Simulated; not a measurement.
# H8Na2Ga2, a composed functional: a self-consistent calculation at fixed positions

Program: an electronic-structure code (development build), plane waves with its own PAW datasets. The cell is a known structure type with other elements put in, at an estimated volume, with no exact symmetry. It was generated, and needn't be a real material.

## Input

Lengths are in Å, energies in eV and positions fractional. Keys for the starting density, mixing and convergence are left out.

```yaml
crystal:
  lattice:
    - [3.35526688, 3.17046299, 0.1079108]
    - [3.42415245, -3.24539146, 0.04186611]
    - [-0.15024006, -0.07206057, -7.08044261]
  atoms:
    - { symbol: H, position: [0.207219, 0.206526, 0.751961] }
    - { symbol: H, position: [0.803691, 0.813639, 0.26521] }
    - { symbol: H, position: [0.208947, 0.177266, 0.25949] }
    - { symbol: H, position: [0.823242, 0.831302, 0.744604] }
    - { symbol: H, position: [0.693663, 0.287812, 0.582431] }
    - { symbol: H, position: [0.284656, 0.690179, 0.066272] }
    - { symbol: H, position: [0.310833, 0.677706, 0.417751] }
    - { symbol: H, position: [0.692021, 0.285573, 0.923899] }
    - { symbol: Na, position: [0.357796, 0.647017, 0.767876] }
    - { symbol: Na, position: [0.666574, 0.361805, 0.244449] }
    - { symbol: Ga, position: [0.835673, 0.158721, 0.759878] }
    - { symbol: Ga, position: [0.158877, 0.837333, 0.232914] }
kpoints:
  mp_grid: { grid: [4, 4, 3], shift: [0.0, 0.5, 0.0] }
magnetization:
  spin_polarized: false
scf:
  occupations: { method: fermi_dirac }
  lower_state_search: "off"
hamiltonian:
  pseudopotentials: { kind: paw }
  xc: { exchange: { rpbe: 0.25, slater: 0.75 }, correlation: pbe }
basis:
  ecutwfc: 420
```

## Result

- Free energy: -10452.0734 eV per cell, -871.0061 eV per atom (its zero depends on the PAW datasets)
- Energy extrapolated to zero smearing: -10452.0734 eV per cell
- Valence electrons: 52
- k-points at the start of the run: 24
- Spin: not polarised

Electrons near each atom are the smooth valence density's integral over a sphere (radii in Å: H 0.66, Na 1.40, Ga 1.40). The spheres may overlap, only waves up to 11 Å⁻¹ are summed, and the values aren't ionic charges.

| Atom | Electrons |
|---|---|
| H 1 | 0.60 |
| H 2 | 0.62 |
| H 3 | 0.63 |
| H 4 | 0.66 |
| H 5 | 0.68 |
| H 6 | 0.70 |
| H 7 | 0.63 |
| H 8 | 0.71 |
| Na 9 | 8.24 |
| Na 10 | 8.23 |
| Ga 11 | 12.70 |
| Ga 12 | 12.55 |

Long-wave Fourier components of the smooth valence density, as the integral over the cell of the density times exp(-iG·r), in electrons:

| h k l | d, Å | Re | Im |
|---|---|---|---|
| 0 0 1 | 7.074 | 3.09 | 0.07 |
| 0 1 0 | 4.710 | 2.41 | 0.23 |
| 1 0 0 | 4.606 | 2.93 | 0.73 |
| 0 1 -1 | 3.948 | -7.39 | 0.19 |
| 1 0 -1 | 3.942 | 7.26 | 0.19 |
| 0 1 1 | 3.894 | 7.82 | 1.47 |
| 1 0 1 | 3.783 | -6.42 | -1.99 |
| 0 0 2 | 3.537 | -34.5 | 0.48 |
| 1 1 0 | 3.387 | 33.8 | -0.25 |
| 1 -1 0 | 3.207 | -11.6 | 0.23 |
| 1 1 -1 | 3.108 | 4.00 | -0.17 |
| 1 1 1 | 3.004 | 1.31 | 0.20 |
| 1 -1 -1 | 2.944 | 26.8 | -0.42 |
| 1 -1 1 | 2.898 | -28.9 | 0.51 |

This state isn't known to be the ground state.
